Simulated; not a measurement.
# SiFe2V, HSE06: a self-consistent calculation at fixed positions

Program: an electronic-structure code (development build), plane waves with its own PAW datasets. The cell matches entry 1539793 of the Crystallography Open Database, at 0.989 times its volume per atom.

## Input

Lengths are in Å, energies in eV and positions fractional. Keys for the starting density, mixing and convergence are left out.

```yaml
crystal:
  lattice:
    - [0.0, 2.804149, 2.804149]
    - [2.804149, 0.0, 2.804149]
    - [2.804149, 2.804149, 0.0]
  atoms:
    - { symbol: Si, position: [0.5, 0.5, 0.5], spin: 0.0 }
    - { symbol: Fe, position: [0.25, 0.25, 0.25], spin: 4.0 }
    - { symbol: Fe, position: [0.75, 0.75, 0.75], spin: 4.0 }
    - { symbol: V, position: [0.0, 0.0, 0.0], spin: 2.0 }
kpoints:
  mp_grid: { grid: [6, 6, 6], shift: [0, 0, 0] }
magnetization:
  spin_polarized: true
scf:
  occupations: { method: cold, width: 0.2814 }
hamiltonian:
  pseudopotentials: { kind: paw }
  xc: hse06
basis:
  ecutwfc: 420
```

## Result

- Free energy: -12505.8364 eV per cell, -3126.4591 eV per atom (its zero depends on the PAW datasets)
- Energy extrapolated to zero smearing: -12505.8485 eV per cell
- Valence electrons: 49
- k-points at the start of the run: 16
- Spin: collinear
- Total spin moment of the cell: about 2.9 μB

Electrons near each atom are the smooth valence density's integral over a sphere (radii in Å: Si 1.40, Fe 1.40, V 1.40). The spheres may overlap, only waves up to 11 Å⁻¹ are summed, and the values aren't ionic charges. The spin moments are the program's own, from other spheres that don't overlap.

| Atom | Electrons | Spin moment, μB |
|---|---|---|
| Si 1 | 4.08 | -0.04 |
| Fe 2 | 16.40 | 2.28 |
| Fe 3 | 16.40 | 2.28 |
| V 4 | 12.80 | -1.25 |

Long-wave Fourier components of the smooth valence density, as its integral over the cell times exp(-iG·r), in electrons:

| h k l | d, Å | Re | Im |
|---|---|---|---|
| 0 0 1 | 3.238 | 7.45 | 0.00 |
| 0 1 0 | 3.238 | 7.44 | 0.00 |
| 1 0 0 | 3.238 | 7.44 | 0.00 |
| 1 1 1 | 3.238 | 7.44 | 0.00 |
| 0 1 1 | 2.804 | -13.3 | 0.00 |
| 1 0 1 | 2.804 | -13.3 | 0.00 |
| 1 1 0 | 2.804 | -13.3 | 0.00 |
| 0 1 -1 | 1.983 | 22.2 | 0.00 |
| 1 0 -1 | 1.983 | 22.2 | 0.00 |
| 1 1 2 | 1.983 | 22.2 | 0.00 |
| 1 2 1 | 1.983 | 22.1 | 0.00 |
| 1 -1 0 | 1.983 | 22.1 | 0.00 |
| 2 1 1 | 1.983 | 22.1 | 0.00 |
| 0 1 2 | 1.691 | 4.65 | 0.00 |

This state isn't known to be the ground state.
